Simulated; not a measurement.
# CoN2C2S2, PBE +U: a self-consistent calculation at fixed positions

Program: an electronic-structure code (development build), plane waves with its own PAW datasets. The cell is strained, with displaced atoms. It was generated, and needn't be a real material.

## Input

Lengths are in Å, energies in eV and positions fractional. Keys for the starting density, mixing and convergence are left out.

```yaml
crystal:
  lattice:
    - [0.002117, 3.682674, 0.009717]
    - [5.282263, -1.838308, -0.014919]
    - [1.741462, -0.014438, -5.859675]
  atoms:
    - { symbol: Co, position: [0.998087, 0.00253, 0.994916] }
    - { symbol: "N", position: [0.858757, 0.717401, 0.831474] }
    - { symbol: "N", position: [0.138793, 0.275334, 0.169998] }
    - { symbol: C, position: [0.762778, 0.521504, 0.784028] }
    - { symbol: C, position: [0.236366, 0.474455, 0.217321] }
    - { symbol: S, position: [0.625396, 0.243797, 0.740452] }
    - { symbol: S, position: [0.381323, 0.757883, 0.259509] }
kpoints:
  mp_grid: { grid: [5, 4, 3], shift: [0.5, 0.5, 0.5] }
magnetization:
  spin_polarized: false
scf:
  occupations: { method: fermi_dirac }
hamiltonian:
  pseudopotentials: { kind: paw }
  xc: pbe
  hubbard:
    projectors: all-electron-ortho-atomic
    sites: [{ species: Co, l: d, u: 7.51, j: 0.76 }]
basis:
  ecutwfc: 420
```

## Result

- Free energy: -8194.2025 eV per cell, -1170.6004 eV per atom (its zero depends on the PAW datasets)
- Energy extrapolated to zero smearing: -8194.1420 eV per cell
- Valence electrons: 47
- k-points at the start of the run: 30
- Spin: not polarised

Electrons near each atom are the smooth valence density's integral over a sphere (radii in Å: Co 1.39, N 1.02, C 1.06, S 1.32). The spheres may overlap, only waves up to 11 Å⁻¹ are summed, and the values aren't ionic charges.

| Atom | Electrons |
|---|---|
| Co 1 | 16.55 |
| N 2 | 5.38 |
| N 3 | 5.34 |
| C 4 | 5.05 |
| C 5 | 4.94 |
| S 6 | 5.82 |
| S 7 | 5.75 |

Eigenvalues of the Hubbard occupation matrices (for one spin):

- Co 1 3d: 0.20 0.69 0.98 0.98 0.99

Long-wave Fourier components of the smooth valence density, as the integral over the cell of the density times exp(-iG·r), in electrons:

| h k l | d, Å | Re | Im |
|---|---|---|---|
| 0 0 1 | 5.856 | 20.7 | 0.47 |
| 0 1 0 | 5.061 | 7.54 | -0.35 |
| 0 1 1 | 4.525 | 12.7 | 0.03 |
| 1 0 0 | 3.464 | 14.0 | 0.31 |
| 1 -1 0 | 3.458 | 13.9 | 0.35 |
| 0 1 -1 | 3.380 | 12.4 | -0.45 |
| 1 -1 -1 | 3.122 | 2.27 | 0.06 |
| 1 0 1 | 3.111 | 2.23 | 0.64 |
| 0 0 2 | 2.928 | 0.13 | 0.87 |
| 0 1 2 | 2.924 | 10.4 | 0.55 |
| 1 0 -1 | 2.867 | 26.2 | -0.20 |
| 1 -1 1 | 2.852 | 26.1 | 0.49 |
| 0 2 1 | 2.612 | 13.3 | 0.00 |
| 0 2 0 | 2.531 | 5.66 | -0.49 |

This state isn't known to be the ground state. Spin polarisation was switched off, and a magnetic state may lie much lower.
